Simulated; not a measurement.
# NbS2, HSE06: a self-consistent calculation at fixed positions

Program: an electronic-structure code (development build), plane waves with its own PAW datasets. The cell is strained, with displaced atoms. It was generated, and needn't be a real material.

## Input

Lengths are in Å, energies in eV and positions fractional. Keys for the starting density, mixing and convergence are left out.

```yaml
crystal:
  lattice:
    - [3.422662, 0.00269, 0.004454]
    - [-1.709002, 2.967736, 0.000748]
    - [0.007733, 0.005963, 5.955938]
  atoms:
    - { symbol: Nb, position: [0.970347, 0.92346, 0.967176], spin: 1.0 }
    - { symbol: S, position: [0.350327, 0.717681, 0.254412] }
    - { symbol: S, position: [0.618485, 0.252233, 0.682193] }
kpoints:
  mp_grid: { grid: [4, 4, 2], shift: [0, 0, 0] }
magnetization:
  spin_polarized: true
scf:
  occupations: { method: fermi_dirac, width: 0.0693 }
hamiltonian:
  pseudopotentials: { kind: paw }
  xc: hse06
basis:
  ecutwfc: 420
```

## Result

The hybrid ran on the mesh above. Its free energy and density were then corrected to a 6×6×3 mesh, by adding the change that a PBE run showed between the two meshes.

- Free energy: -6361.7889 eV per cell, -2120.5963 eV per atom (its zero depends on the PAW datasets)
- Valence electrons: 25
- k-points at the start of the run: 20
- Spin: collinear, with every site's spin moment under 0.01 μB

Electrons near each atom are the smooth valence density's integral over a sphere (radii in Å: Nb 1.40, S 1.32). The spheres may overlap, only waves up to 11 Å⁻¹ are summed, and the values aren't ionic charges.

| Atom | Electrons |
|---|---|
| Nb 1 | 11.10 |
| S 2 | 5.29 |
| S 3 | 5.27 |

Long-wave Fourier components of the smooth valence density, as the integral over the cell of the density times exp(-iG·r), in electrons:

| h k l | d, Å | Re | Im |
|---|---|---|---|
| 0 0 1 | 5.956 | 8.26 | 1.75 |
| 0 0 2 | 2.978 | 1.66 | 0.80 |
| 0 1 0 | 2.969 | 5.29 | 3.03 |
| 1 0 0 | 2.967 | 3.10 | 0.89 |
| 1 -1 0 | 2.963 | 2.90 | -1.94 |
| 1 0 1 | 2.659 | 2.99 | 1.48 |
| 0 1 1 | 2.659 | 8.36 | 4.84 |
| 0 1 -1 | 2.655 | 1.70 | 1.99 |
| 1 -1 1 | 2.654 | 9.11 | 0.18 |
| 1 0 -1 | 2.652 | 9.18 | -0.47 |
| 1 -1 -1 | 2.652 | 2.67 | -2.32 |
| 1 0 2 | 2.105 | 4.89 | 3.13 |
| 0 1 2 | 2.105 | 2.06 | 2.83 |
| 1 -1 2 | 2.102 | 4.56 | 0.77 |

This state isn't known to be the ground state.
